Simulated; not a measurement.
# S4HgIn2, PBE: a self-consistent calculation at fixed positions

Program: an electronic-structure code (development build), plane waves with its own PAW datasets. The cell is a known structure type with other elements put in, at an estimated volume. It was generated, and needn't be a real material.

## Input

Lengths are in Å, energies in eV and positions fractional. Keys for the starting density, mixing and convergence are left out.

```yaml
crystal:
  lattice:
    - [0.0, 5.550279, 0.0]
    - [5.550279, 0.0, 0.0]
    - [2.775139, 2.775139, -5.681236]
  atoms:
    - { symbol: S, position: [0.367, 0.407, 0.726] }
    - { symbol: S, position: [0.593, 0.093, 0.274] }
    - { symbol: S, position: [0.907, 0.867, 0.726] }
    - { symbol: S, position: [0.133, 0.633, 0.274] }
    - { symbol: Hg, position: [0.0, 0.0, 0.0] }
    - { symbol: In, position: [0.75, 0.25, 0.5] }
    - { symbol: In, position: [0.5, 0.5, 0.0] }
kpoints:
  mp_grid: { grid: [4, 4, 3], shift: [0.0, 0.0, 0.5] }
magnetization:
  spin_polarized: false
scf:
  occupations: { method: fermi_dirac }
  lower_state_search: "off"
hamiltonian:
  pseudopotentials: { kind: paw }
  xc: pbe
basis:
  ecutwfc: 420
```

## Result

- Free energy: -28620.3912 eV per cell, -4088.6273 eV per atom (its zero depends on the PAW datasets)
- Energy extrapolated to zero smearing: -28620.3912 eV per cell
- Valence electrons: 70
- k-points at the start of the run: 26
- Spin: not polarised

Electrons near each atom are the smooth valence density's integral over a sphere (radii in Å: S 1.32, Hg 1.40, In 1.40). The spheres may overlap, only waves up to 11 Å⁻¹ are summed, and the values aren't ionic charges.

| Atom | Electrons |
|---|---|
| S 1 | 5.33 |
| S 2 | 5.33 |
| S 3 | 5.33 |
| S 4 | 5.33 |
| Hg 5 | 18.67 |
| In 6 | 11.54 |
| In 7 | 11.48 |

Long-wave Fourier components of the smooth valence density, as the integral over the cell of the density times exp(-iG·r), in electrons:

| h k l | d, Å | Re | Im |
|---|---|---|---|
| 0 0 1 | 5.681 | 14.3 | 0.00 |
| 0 1 0 | 4.987 | 6.30 | -8.49 |
| 0 1 1 | 4.987 | 6.30 | 8.49 |
| 1 0 0 | 4.987 | 6.30 | 8.49 |
| 1 0 1 | 4.987 | 6.30 | -8.49 |
| 1 1 1 | 3.925 | 14.6 | 0.00 |
| 1 -1 0 | 3.925 | 14.6 | 0.00 |
| 1 1 2 | 3.229 | 29.2 | -11.6 |
| 1 1 0 | 3.229 | 29.2 | 11.6 |
| 1 -1 1 | 3.229 | 29.2 | 11.6 |
| 1 -1 -1 | 3.229 | 29.2 | -11.6 |
| 0 1 2 | 3.128 | 5.16 | -8.40 |
| 0 1 -1 | 3.128 | 5.16 | 8.40 |
| 1 0 2 | 3.128 | 5.16 | 8.40 |

This state isn't known to be the ground state.
